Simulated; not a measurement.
# Au2In4, r2SCAN: a self-consistent calculation at fixed positions

Program: an electronic-structure code (development build), plane waves with its own PAW datasets. The cell is a known structure type with other elements put in, at an estimated volume. It was generated, and needn't be a real material.

## Input

Lengths are in Å, energies in eV and positions fractional. Keys for the starting density, mixing and convergence are left out.

```yaml
crystal:
  lattice:
    - [5.818605, 0.0, 0.0]
    - [0.0, 6.628486, 0.0]
    - [0.0, 0.0, 3.182175]
  atoms:
    - { symbol: Au, position: [0.0, 0.0, 0.0] }
    - { symbol: Au, position: [0.5, 0.5, 0.5] }
    - { symbol: In, position: [0.17, 0.3666, 0.0] }
    - { symbol: In, position: [0.83, 0.6334, 0.0] }
    - { symbol: In, position: [0.67, 0.1334, 0.5] }
    - { symbol: In, position: [0.33, 0.8666, 0.5] }
kpoints:
  mp_grid: { grid: [3, 3, 6], shift: [0.0, 0.5, 0.5] }
magnetization:
  spin_polarized: false
scf:
  occupations: { method: fermi_dirac }
  lower_state_search: "off"
hamiltonian:
  pseudopotentials: { kind: paw }
  xc: r2scan
basis:
  ecutwfc: 500
```

## Result

- Free energy: -48773.9816 eV per cell, -8128.9969 eV per atom (its zero depends on the PAW datasets)
- Energy extrapolated to zero smearing: -48773.9564 eV per cell
- Valence electrons: 90
- k-points at the start of the run: 12
- Spin: not polarised

Electrons near each atom are the smooth valence density's integral over a sphere (radii in Å: Au 1.40, In 1.40). The spheres may overlap, only waves up to 11 Å⁻¹ are summed, and the values aren't ionic charges.

| Atom | Electrons |
|---|---|
| Au 1 | 18.19 |
| Au 2 | 18.19 |
| In 3 | 11.68 |
| In 4 | 11.68 |
| In 5 | 11.68 |
| In 6 | 11.68 |

Long-wave Fourier components of the smooth valence density, as its integral over the cell times exp(-iG·r), in electrons:

| h k l | d, Å | Re | Im |
|---|---|---|---|
| 1 1 0 | 4.373 | 17.4 | 0.00 |
| 1 -1 0 | 4.373 | 17.4 | 0.00 |
| 0 2 0 | 3.314 | 22.1 | 0.00 |
| 2 0 0 | 2.909 | 7.13 | 0.00 |
| 1 2 0 | 2.880 | 25.4 | 0.00 |
| 1 -2 0 | 2.880 | -25.4 | 0.00 |
| 0 1 1 | 2.869 | 3.06 | 0.00 |
| 0 1 -1 | 2.869 | 3.06 | 0.00 |
| 1 0 1 | 2.792 | 35.6 | 0.00 |
| 1 0 -1 | 2.792 | 35.6 | 0.00 |
| 2 1 0 | 2.664 | -16.9 | 0.00 |
| 2 -1 0 | 2.664 | 16.9 | 0.00 |
| 1 1 1 | 2.573 | -16.9 | 0.00 |
| 1 1 -1 | 2.573 | -16.9 | 0.00 |

This state isn't known to be the ground state.
